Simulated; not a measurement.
# Ge4Pd4Y3, LDA: a self-consistent calculation at fixed positions

Program: an electronic-structure code (development build), plane waves with its own PAW datasets. The cell is a crystal's, with a point defect. It was generated, and needn't be a real material.

## Input

Lengths are in Å, energies in eV and positions fractional. Keys for the starting density, mixing and convergence are left out.

```yaml
crystal:
  lattice:
    - [-0.058987, 6.939178, 0.058149]
    - [4.068851, -0.034879, -0.004072]
    - [2.011743, 3.394627, -6.889358]
  atoms:
    - { symbol: Ge, position: [0.211211, 0.214682, 0.578642] }
    - { symbol: Ge, position: [0.781528, 0.78604, 0.428862] }
    - { symbol: Pd, position: [0.368153, 0.88715, 0.241718] }
    - { symbol: "Y", position: [0.633911, 0.116104, 0.744703] }
    - { symbol: Ge, position: [0.684023, 0.496788, 0.0083] }
    - { symbol: Ge, position: [0.305725, 0.519106, 0.001116] }
    - { symbol: "Y", position: [0.371497, 0.686351, 0.648897] }
    - { symbol: Pd, position: [0.962883, 0.674227, 0.656397] }
    - { symbol: Pd, position: [0.62493, 0.324591, 0.339946] }
    - { symbol: Pd, position: [0.031829, 0.328887, 0.338288] }
    - { symbol: "Y", position: [0.004829, 0.999203, 0.010903] }
kpoints:
  mp_grid: { grid: [3, 5, 3], shift: [0.5, 0.5, 0.0] }
magnetization:
  spin_polarized: false
scf:
  occupations: { method: fermi_dirac }
  lower_state_search: "off"
hamiltonian:
  pseudopotentials: { kind: paw }
  xc: lda
basis:
  ecutwfc: 420
```

## Result

- Free energy: -55484.1611 eV per cell, -5044.0146 eV per atom (its zero depends on the PAW datasets)
- Energy extrapolated to zero smearing: -55484.0661 eV per cell
- Valence electrons: 161
- k-points at the start of the run: 23
- Spin: not polarised

Electrons near each atom are the smooth valence density's integral over a sphere (radii in Å: Ge 1.40, Pd 1.40, Y 1.40). The spheres may overlap, only waves up to 11 Å⁻¹ are summed, and the values aren't ionic charges.

| Atom | Electrons |
|---|---|
| Ge 1 | 13.37 |
| Ge 2 | 13.39 |
| Pd 3 | 17.11 |
| Y 4 | 9.09 |
| Ge 5 | 13.15 |
| Ge 6 | 13.29 |
| Y 7 | 9.58 |
| Pd 8 | 17.55 |
| Pd 9 | 17.52 |
| Pd 10 | 17.46 |
| Y 11 | 8.89 |

Long-wave Fourier components of the smooth valence density, as its integral over the cell times exp(-iG·r), in electrons:

| h k l | d, Å | Re | Im |
|---|---|---|---|
| 0 0 1 | 6.916 | -19.6 | -14.7 |
| 1 0 0 | 6.243 | 1.99 | -0.32 |
| 1 0 1 | 6.160 | -10.8 | 4.77 |
| 0 1 1 | 3.905 | -20.0 | 2.20 |
| 0 1 0 | 3.901 | -16.5 | -0.20 |
| 1 0 -1 | 3.870 | -14.8 | -13.0 |
| 1 0 2 | 3.811 | -15.8 | -1.53 |
| 1 -1 0 | 3.536 | 1.11 | -6.76 |
| 1 1 1 | 3.484 | 4.30 | -8.20 |
| 2 0 1 | 3.469 | -7.04 | 2.28 |
| 0 0 2 | 3.458 | 2.13 | 0.94 |
| 1 -1 -1 | 3.161 | -3.07 | -5.03 |
| 1 -1 1 | 3.135 | 3.45 | 11.6 |
| 2 0 0 | 3.122 | -6.98 | -1.29 |

This state isn't known to be the ground state.
